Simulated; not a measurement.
# FePO4, a composed functional: a self-consistent calculation at fixed positions

Program: an electronic-structure code (development build), plane waves with its own PAW datasets. The cell is a known structure type with other elements put in, at an estimated volume. It was generated, and needn't be a real material.

## Input

Lengths are in Å, energies in eV and positions fractional. Keys for the starting density, mixing and convergence are left out.

```yaml
crystal:
  lattice:
    - [-2.343938, 2.343938, 3.176275]
    - [2.343938, -2.343938, 3.176275]
    - [2.343938, 2.343938, -3.176275]
  atoms:
    - { symbol: Fe, position: [0.0, 0.0, 0.0], spin: 4.0 }
    - { symbol: P, position: [0.25, 0.75, 0.5] }
    - { symbol: O, position: [0.389, 0.35, 0.503] }
    - { symbol: O, position: [0.65, 0.153, 0.039] }
    - { symbol: O, position: [0.847, 0.886, 0.497] }
    - { symbol: O, position: [0.114, 0.611, 0.961] }
kpoints:
  mp_grid: { grid: [3, 3, 3], shift: [0, 0, 0] }
magnetization:
  spin_polarized: true
scf:
  occupations: { method: fermi_dirac }
hamiltonian:
  pseudopotentials: { kind: paw }
  xc: { exchange: pbe, correlation: pbe, exx: { coeff: 0.122 } }
basis:
  ecutwfc: 420
```

## Result

The hybrid ran on the mesh above. Its free energy and density were then corrected to a 5×5×5 mesh, by adding the change that a PBE run showed between the two meshes.

- Free energy: -7497.7726 eV per cell, -1249.6288 eV per atom (its zero depends on the PAW datasets)
- Valence electrons: 45
- k-points at the start of the run: 6
- Spin: collinear
- Total spin moment of the cell: about 5.0 μB

Electrons near each atom are the smooth valence density's integral over a sphere (radii in Å: Fe 1.40, P 1.39, O 0.95). The spheres may overlap, only waves up to 11 Å⁻¹ are summed, and the values aren't ionic charges. The spin moments are the program's own, from other spheres that don't overlap.

| Atom | Electrons | Spin moment, μB |
|---|---|---|
| Fe 1 | 16.72 | 3.49 |
| P 2 | 4.56 | 0.03 |
| O 3 | 5.55 | 0.20 |
| O 4 | 5.55 | 0.20 |
| O 5 | 5.55 | 0.20 |
| O 6 | 5.55 | 0.20 |

Long-wave Fourier components of the smooth valence density, as its integral over the cell times exp(-iG·r), in electrons:

| h k l | d, Å | Re | Im |
|---|---|---|---|
| 0 1 0 | 3.772 | 12.2 | 0.54 |
| 0 1 -1 | 3.772 | 12.2 | -0.54 |
| 1 0 0 | 3.772 | 12.2 | -0.54 |
| 1 0 -1 | 3.772 | 12.2 | 0.54 |
| 0 0 1 | 3.315 | 9.80 | 0.00 |
| 1 -1 0 | 3.315 | 9.80 | 0.00 |
| 1 1 -1 | 3.176 | 11.4 | 0.00 |
| 1 -1 1 | 2.344 | -3.77 | 0.00 |
| 1 -1 -1 | 2.344 | -3.77 | 0.00 |
| 0 2 -1 | 2.293 | 10.1 | -13.8 |
| 1 1 0 | 2.293 | 10.1 | 13.8 |
| 1 1 -2 | 2.293 | 10.1 | 13.8 |
| 2 0 -1 | 2.293 | 10.1 | -13.8 |
| 1 -2 0 | 1.991 | 10.3 | 1.20 |

This state isn't known to be the ground state.
